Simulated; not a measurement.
# Fe4C4O12, PBE +U: a self-consistent calculation at fixed positions

Program: an electronic-structure code (development build), plane waves with its own PAW datasets. The cell matches entry 9015650 of the Crystallography Open Database, at 1.004 times its volume per atom.

## Input

Lengths are in Å, energies in eV and positions fractional. Keys for the starting density, mixing and convergence are left out.

```yaml
crystal:
  lattice:
    - [2.27280465, -1.31219793, 9.21339624]
    - [-2.27280465, 1.31220795, 4.60669812]
    - [2.27280465, 3.93661382, 0.0]
  atoms:
    - { symbol: Fe, position: [0.0, 0.0, 0.0], spin: 4.0 }
    - { symbol: Fe, position: [0.5, 0.0, 0.5], spin: 4.0 }
    - { symbol: Fe, position: [0.0, 0.5, 0.5], spin: -4.0 }
    - { symbol: Fe, position: [0.5, 0.5, 0.0], spin: -4.0 }
    - { symbol: C, position: [0.25, 0.25, 0.0] }
    - { symbol: C, position: [0.75, 0.25, 0.5] }
    - { symbol: C, position: [0.25, 0.75, 0.5] }
    - { symbol: C, position: [0.75, 0.75, 0.0] }
    - { symbol: O, position: [0.38975, 0.9705, 0.13975] }
    - { symbol: O, position: [0.88975, 0.9705, 0.63975] }
    - { symbol: O, position: [0.11025, 0.5295, 0.13975] }
    - { symbol: O, position: [0.61025, 0.5295, 0.63975] }
    - { symbol: O, position: [0.25, 0.25, 0.7205] }
    - { symbol: O, position: [0.75, 0.25, 0.2205] }
    - { symbol: O, position: [0.11025, 0.0295, 0.36025] }
    - { symbol: O, position: [0.61025, 0.0295, 0.86025] }
    - { symbol: O, position: [0.38975, 0.4705, 0.36025] }
    - { symbol: O, position: [0.88975, 0.4705, 0.86025] }
    - { symbol: O, position: [0.25, 0.75, 0.7795] }
    - { symbol: O, position: [0.75, 0.75, 0.2795] }
kpoints:
  mp_grid: { grid: [3, 5, 4], shift: [0.0, 0.5, 0.5] }
magnetization:
  spin_polarized: true
scf:
  occupations: { method: fermi_dirac, width: 0.1152 }
hamiltonian:
  pseudopotentials: { kind: paw }
  xc: pbe
  hubbard:
    projectors: all-electron-ortho-atomic
    sites: [{ species: Fe, l: d, u: 2.98, j: 1.0 }]
total_charge: 2
basis:
  ecutwfc: 420
```

## Result

- Free energy: -25747.4252 eV per cell, -1287.3713 eV per atom (its zero depends on the PAW datasets)
- Energy extrapolated to zero smearing: -25747.2727 eV per cell
- Valence electrons: 150
- k-points at the start of the run: 30
- Spin: collinear
- Total spin moment of the cell: about 0.0 μB

Electrons near each atom are the smooth valence density's integral over a sphere (radii in Å: Fe 1.40, C 1.06, O 0.95). The spheres may overlap, only waves up to 11 Å⁻¹ are summed, and the values aren't ionic charges. The spin moments are the program's own, from other spheres that don't overlap.

| Atom | Electrons | Spin moment, μB |
|---|---|---|
| Fe 1 | 15.74 | 3.63 |
| Fe 2 | 15.74 | 3.63 |
| Fe 3 | 15.74 | -3.64 |
| Fe 4 | 15.74 | -3.64 |
| C 5 | 6.13 | 0.00 |
| C 6 | 6.13 | 0.00 |
| C 7 | 6.13 | 0.00 |
| C 8 | 6.13 | 0.00 |
| O 9 | 6.03 | 0.00 |
| O 10 | 6.03 | 0.00 |
| O 11 | 6.03 | 0.00 |
| O 12 | 6.03 | 0.00 |
| O 13 | 6.03 | 0.00 |
| O 14 | 6.03 | 0.00 |
| O 15 | 6.03 | 0.00 |
| O 16 | 6.03 | 0.00 |
| O 17 | 6.03 | 0.00 |
| O 18 | 6.03 | 0.00 |
| O 19 | 6.03 | 0.00 |
| O 20 | 6.03 | 0.00 |

Long-wave Fourier components of the smooth valence density, as its integral over the cell times exp(-iG·r), in electrons:

| h k l | d, Å | Re | Im |
|---|---|---|---|
| 1 1 1 | 3.421 | 26.7 | 0.00 |
| 2 0 0 | 3.421 | 26.7 | 0.00 |
| 1 1 -1 | 3.421 | 26.7 | 0.00 |
| 2 2 0 | 2.597 | 58.2 | 0.00 |
| 3 1 1 | 2.597 | 58.0 | 0.00 |
| 3 1 -1 | 2.597 | 58.0 | 0.00 |
| 4 2 0 | 2.303 | -10.9 | 0.00 |
| 1 -1 -1 | 2.273 | 24.3 | 0.00 |
| 0 0 2 | 2.273 | 24.4 | 0.00 |
| 1 -1 1 | 2.273 | 24.3 | 0.00 |
| 3 2 1 | 2.262 | 0.14 | 0.00 |
| 3 2 -1 | 2.262 | -0.14 | 0.00 |
| 1 2 1 | 2.038 | -29.0 | 0.00 |
| 2 1 2 | 2.038 | 29.2 | 0.00 |

A later search on this cell and these settings reached a state 1.4 meV per atom lower, so the state above isn't the ground state.
